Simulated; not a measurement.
# In2Te5Fe, PBE: a self-consistent calculation at fixed positions

Program: an electronic-structure code (development build), plane waves with its own PAW datasets. The cell is a crystal's, with a point defect. It was generated, and needn't be a real material.

## Input

Lengths are in Å, energies in eV and positions fractional. Keys for the starting density, mixing and convergence are left out.

```yaml
crystal:
  lattice:
    - [8.433478, 0.069263, 0.30333]
    - [-4.156755, 7.451456, -0.077259]
    - [0.156046, 0.0442, 4.452628]
  atoms:
    - { symbol: In, position: [0.34233, 0.684924, 0.987442] }
    - { symbol: In, position: [0.674066, 0.341688, 0.994188] }
    - { symbol: Te, position: [0.235076, 0.997911, 0.006652] }
    - { symbol: Te, position: [0.762414, 0.762862, 0.024887] }
    - { symbol: Te, position: [0.992976, 0.248807, 0.064607] }
    - { symbol: Te, position: [0.587223, 0.995206, 0.523923] }
    - { symbol: Te, position: [0.990687, 0.59272, 0.458676] }
    - { symbol: Fe, position: [0.015255, 0.002594, 0.498371] }
kpoints:
  mp_grid: { grid: [3, 3, 4], shift: [0.0, 0.5, 0.0] }
magnetization:
  spin_polarized: false
scf:
  occupations: { method: cold, width: 0.0134 }
  lower_state_search: "off"
hamiltonian:
  pseudopotentials: { kind: paw }
  xc: pbe
basis:
  ecutwfc: 420
```

## Result

- Free energy: -50572.8730 eV per cell, -6321.6091 eV per atom (its zero depends on the PAW datasets)
- Energy extrapolated to zero smearing: -50572.8727 eV per cell
- Valence electrons: 122
- k-points at the start of the run: 19
- Spin: not polarised

Electrons near each atom are the smooth valence density's integral over a sphere (radii in Å: In 1.40, Te 1.40, Fe 1.40). The spheres may overlap, only waves up to 11 Å⁻¹ are summed, and the values aren't ionic charges.

| Atom | Electrons |
|---|---|
| In 1 | 11.25 |
| In 2 | 11.25 |
| Te 3 | 13.92 |
| Te 4 | 13.89 |
| Te 5 | 13.89 |
| Te 6 | 13.93 |
| Te 7 | 13.92 |
| Fe 8 | 15.03 |

Long-wave Fourier components of the smooth valence density, as its integral over the cell times exp(-iG·r), in electrons:

| h k l | d, Å | Re | Im |
|---|---|---|---|
| 0 1 0 | 7.484 | 22.1 | 9.18 |
| 1 0 0 | 7.385 | 22.2 | 8.16 |
| 1 -1 0 | 7.290 | -5.80 | -2.24 |
| 0 0 1 | 4.444 | 17.5 | -7.53 |
| 1 1 0 | 4.321 | 1.44 | -14.1 |
| 1 -2 0 | 4.264 | 16.4 | -4.65 |
| 2 -1 0 | 4.208 | 16.3 | 0.46 |
| 1 0 1 | 3.933 | -10.0 | -14.2 |
| 1 -1 1 | 3.885 | 8.51 | -1.17 |
| 0 1 1 | 3.853 | -12.7 | -1.70 |
| 0 1 -1 | 3.789 | -9.62 | -7.30 |
| 0 2 0 | 3.742 | 7.49 | -6.37 |
| 1 -1 -1 | 3.709 | 6.24 | 1.69 |
| 1 0 -1 | 3.693 | -11.8 | 5.13 |

This state isn't known to be the ground state.
